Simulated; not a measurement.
# RbSiH4, a composed functional: a self-consistent calculation at fixed positions

Program: an electronic-structure code (development build), plane waves with its own PAW datasets. The cell is a known structure type with other elements put in, then strained and with its atoms displaced. It was generated, and needn't be a real material.

## Input

Lengths are in Å, energies in eV and positions fractional. Keys for the starting density, mixing and convergence are left out.

```yaml
crystal:
  lattice:
    - [2.7899, 2.694274, 0.009897]
    - [2.738843, -2.640894, -0.002446]
    - [-0.005427, -0.0094, -3.945123]
  atoms:
    - { symbol: Rb, position: [0.005397, 0.002004, 0.004459] }
    - { symbol: Si, position: [0.502244, 0.504751, 0.496563] }
    - { symbol: H, position: [0.497971, 0.258941, 0.672556] }
    - { symbol: H, position: [0.496541, 0.744379, 0.673041] }
    - { symbol: H, position: [0.255789, 0.503743, 0.330376] }
    - { symbol: H, position: [0.747069, 0.491362, 0.329823] }
kpoints:
  mp_grid: { grid: [5, 5, 5], shift: [0.5, 0.5, 0.0] }
magnetization:
  spin_polarized: false
scf:
  occupations: { method: fermi_dirac }
  lower_state_search: "off"
hamiltonian:
  pseudopotentials: { kind: paw }
  xc:
    exchange: { pbe: { weight: 1.0, kappa: 0.873, mu: 0.2114 } }
    correlation: pbe
basis:
  ecutwfc: 420
```

## Result

- Free energy: -3952.9878 eV per cell, -658.8313 eV per atom (its zero depends on the PAW datasets)
- Energy extrapolated to zero smearing: -3952.9593 eV per cell
- Valence electrons: 17
- k-points at the start of the run: 63
- Spin: not polarised

Electrons near each atom are the smooth valence density's integral over a sphere (radii in Å: Rb 1.40, Si 1.40, H 0.66). The spheres may overlap, only waves up to 11 Å⁻¹ are summed, and the values aren't ionic charges.

| Atom | Electrons |
|---|---|
| Rb 1 | 7.60 |
| Si 2 | 5.67 |
| H 3 | 0.97 |
| H 4 | 0.98 |
| H 5 | 0.97 |
| H 6 | 0.97 |

Long-wave Fourier components of the smooth valence density, as its integral over the cell times exp(-iG·r), in electrons:

| h k l | d, Å | Re | Im |
|---|---|---|---|
| 0 0 1 | 3.945 | 2.03 | -0.18 |
| 1 0 0 | 3.876 | 1.79 | -0.19 |
| 0 1 0 | 3.802 | 1.76 | -0.04 |
| 1 0 -1 | 2.772 | 5.31 | 1.22 |
| 1 1 0 | 2.764 | 4.73 | -0.20 |
| 1 0 1 | 2.758 | 5.30 | -1.45 |
| 0 1 1 | 2.740 | 5.25 | 1.06 |
| 0 1 -1 | 2.736 | 5.27 | -1.17 |
| 1 -1 0 | 2.667 | 4.30 | -0.06 |
| 1 1 -1 | 2.267 | 2.11 | -0.02 |
| 1 1 1 | 2.261 | 2.10 | -0.20 |
| 1 -1 -1 | 2.214 | 2.10 | -0.05 |
| 1 -1 1 | 2.205 | 2.07 | -0.07 |
| 0 0 2 | 1.972 | 0.75 | -0.08 |

This state isn't known to be the ground state.
